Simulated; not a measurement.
# Rb2Br6W, a composed functional +U: a self-consistent calculation at fixed positions

Program: an electronic-structure code (development build), plane waves with its own PAW datasets. The cell is a slab in vacuum. It was generated, and needn't be a real material.

## Input

Lengths are in Å, energies in eV and positions fractional. Keys for the starting density, mixing and convergence are left out.

```yaml
crystal:
  lattice:
    - [7.330984, 0.0, 0.0]
    - [3.769495, -11.964246, 0.0]
    - [0.0, 0.0, 14.837539]
  atoms:
    - { symbol: Rb, position: [0.426191, 0.035273, 0.131239] }
    - { symbol: Rb, position: [0.777497, 0.312527, 0.026815] }
    - { symbol: Br, position: [0.413248, 0.530852, 0.12967] }
    - { symbol: Br, position: [0.282075, 0.814365, 0.029672] }
    - { symbol: Br, position: [0.796588, 0.817973, 0.03078] }
    - { symbol: Br, position: [0.940806, 0.531769, 0.132018] }
    - { symbol: Br, position: [0.934056, 0.032871, 0.127212] }
    - { symbol: Br, position: [0.283295, 0.311175, 0.03267] }
    - { symbol: W, position: [0.236364, 0.400256, 0.175861] }
kpoints:
  mp_grid: { grid: [3, 2, 1], shift: [0.0, 0.0, 0.0] }
magnetization:
  spin_polarized: false
scf:
  occupations: { method: fermi_dirac }
  lower_state_search: "off"
hamiltonian:
  pseudopotentials: { kind: paw }
  xc:
    exchange: { pbe: { weight: 1.0, kappa: 0.912, mu: 0.2742 } }
    correlation: pbesol
  hubbard:
    projectors: all-electron-ortho-atomic
    sites: [{ species: W, l: d, u_eff: 3.32 }]
basis:
  ecutwfc: 420
```

## Result

- Free energy: -34017.8954 eV per cell, -3779.7662 eV per atom (its zero depends on the PAW datasets)
- Energy extrapolated to zero smearing: -34017.7399 eV per cell
- Valence electrons: 74
- k-points at the start of the run: 4
- Spin: not polarised

Electrons near each atom are the smooth valence density's integral over a sphere (radii in Å: Rb 1.40, Br 1.40, W 1.40). The spheres may overlap, only waves up to 11 Å⁻¹ are summed, and the values aren't ionic charges.

| Atom | Electrons |
|---|---|
| Rb 1 | 7.43 |
| Rb 2 | 7.42 |
| Br 3 | 6.08 |
| Br 4 | 5.85 |
| Br 5 | 5.85 |
| Br 6 | 6.12 |
| Br 7 | 5.97 |
| Br 8 | 6.20 |
| W 9 | 12.33 |

Eigenvalues of the Hubbard occupation matrices (for one spin):

- W 9 5d: 0.15 0.26 0.26 0.77 0.96

Long-wave Fourier components of the smooth valence density, as its integral over the cell times exp(-iG·r), in electrons:

| h k l | d, Å | Re | Im |
|---|---|---|---|
| 0 0 1 | 14.838 | 54.3 | -38.5 |
| 0 1 0 | 11.964 | -9.16 | -9.54 |
| 0 1 1 | 9.314 | -11.0 | 3.22 |
| 0 1 -1 | 9.314 | 3.75 | -13.2 |
| 0 0 2 | 7.419 | 15.3 | -45.3 |
| 1 1 0 | 7.026 | -7.52 | 9.66 |
| 1 0 0 | 6.992 | 1.12 | -12.5 |
| 1 1 1 | 6.350 | 5.75 | 12.1 |
| 1 1 -1 | 6.350 | -10.9 | -3.43 |
| 1 0 1 | 6.325 | -10.9 | -5.83 |
| 1 0 -1 | 6.325 | 12.2 | -4.63 |
| 0 1 2 | 6.305 | -1.04 | 9.00 |
| 0 1 -2 | 6.305 | 12.2 | -3.47 |
| 0 2 0 | 5.982 | 8.97 | 18.5 |

A later search on this cell and these settings reached a lower state, so the state above isn't the ground state.
